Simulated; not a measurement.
# Pb2Tl4Hf2Se8, r2SCAN: a self-consistent calculation at fixed positions

Program: an electronic-structure code (development build), plane waves with its own PAW datasets. The cell is a slab in vacuum. It was generated, and needn't be a real material.

## Input

Lengths are in Å, energies in eV and positions fractional. Keys for the starting density, mixing and convergence are left out.

```yaml
crystal:
  lattice:
    - [7.141021, 0.0, 0.0]
    - [2.760427, -8.635905, 0.0]
    - [0.0, 0.0, 23.31226279]
  atoms:
    - { symbol: Pb, position: [0.834801, 0.741524, 0.52219118] }
    - { symbol: Pb, position: [0.296418, 0.85869, 0.44323274] }
    - { symbol: Tl, position: [0.852048, 0.231288, 0.51901305] }
    - { symbol: Tl, position: [0.734859, 0.472264, 0.3719786] }
    - { symbol: Tl, position: [0.291553, 0.347422, 0.4461638] }
    - { symbol: Tl, position: [0.399811, 0.120652, 0.59443996] }
    - { symbol: Hf, position: [0.769095, 0.977588, 0.36461497] }
    - { symbol: Hf, position: [0.368561, 0.619834, 0.59534863] }
    - { symbol: Se, position: [0.007496, 0.13104, 0.38686378] }
    - { symbol: Se, position: [0.632601, 0.361531, 0.63121417] }
    - { symbol: Se, position: [0.093698, 0.457045, 0.57050625] }
    - { symbol: Se, position: [0.628493, 0.7522, 0.63538503] }
    - { symbol: Se, position: [0.607015, 0.018188, 0.46346298] }
    - { symbol: Se, position: [0.000856, 0.704231, 0.40160505] }
    - { symbol: Se, position: [0.531207, 0.551099, 0.49912157] }
    - { symbol: Se, position: [0.135131, 0.882445, 0.56161819] }
kpoints:
  mp_grid: { grid: [3, 2, 1], shift: [0.5, 0.5, 0.0] }
magnetization:
  spin_polarized: false
scf:
  occupations: { method: cold, width: 0.0747 }
  lower_state_search: "off"
hamiltonian:
  pseudopotentials: { kind: paw }
  xc: r2scan
efield:
  axis: 3
  dipole_correction: true
basis:
  ecutwfc: 500
```

## Result

- Free energy: -144974.0743 eV per cell, -9060.8796 eV per atom (its zero depends on the PAW datasets)
- Energy extrapolated to zero smearing: -144974.0722 eV per cell
- Valence electrons: 260
- k-points at the start of the run: 3
- Spin: not polarised

Electrons near each atom are the smooth valence density's integral over a sphere (radii in Å: Pb 1.40, Tl 1.40, Hf 1.40, Se 1.40). The spheres may overlap, only waves up to 11 Å⁻¹ are summed, and the values aren't ionic charges.

| Atom | Electrons |
|---|---|
| Pb 1 | 11.90 |
| Pb 2 | 11.86 |
| Tl 3 | 11.19 |
| Tl 4 | 11.13 |
| Tl 5 | 11.17 |
| Tl 6 | 11.13 |
| Hf 7 | 23.83 |
| Hf 8 | 23.86 |
| Se 9 | 15.03 |
| Se 10 | 14.92 |
| Se 11 | 14.94 |
| Se 12 | 14.91 |
| Se 13 | 15.10 |
| Se 14 | 15.01 |
| Se 15 | 15.10 |
| Se 16 | 15.07 |

Long-wave Fourier components of the smooth valence density, as its integral over the cell times exp(-iG·r), in electrons:

| h k l | d, Å | Re | Im |
|---|---|---|---|
| 0 0 1 | 23.312 | -216 | 0.77 |
| 0 0 2 | 11.656 | 109 | -4.59 |
| 0 1 0 | 8.636 | -1.22 | 27.2 |
| 0 1 1 | 8.098 | -5.25 | -55.2 |
| 0 1 -1 | 8.098 | 10.8 | 8.82 |
| 0 0 3 | 7.771 | 2.33 | 11.1 |
| 0 1 2 | 6.939 | 6.38 | 59.6 |
| 0 1 -2 | 6.939 | -17.8 | -33.4 |
| 1 0 0 | 6.802 | -11.3 | 21.3 |
| 1 0 1 | 6.530 | 30.1 | -42.5 |
| 1 0 -1 | 6.530 | -13.1 | 23.4 |
| 1 1 0 | 6.369 | 25.6 | 13.8 |
| 1 1 1 | 6.143 | -4.38 | -5.89 |
| 1 1 -1 | 6.143 | -36.8 | -17.0 |

This state isn't known to be the ground state.
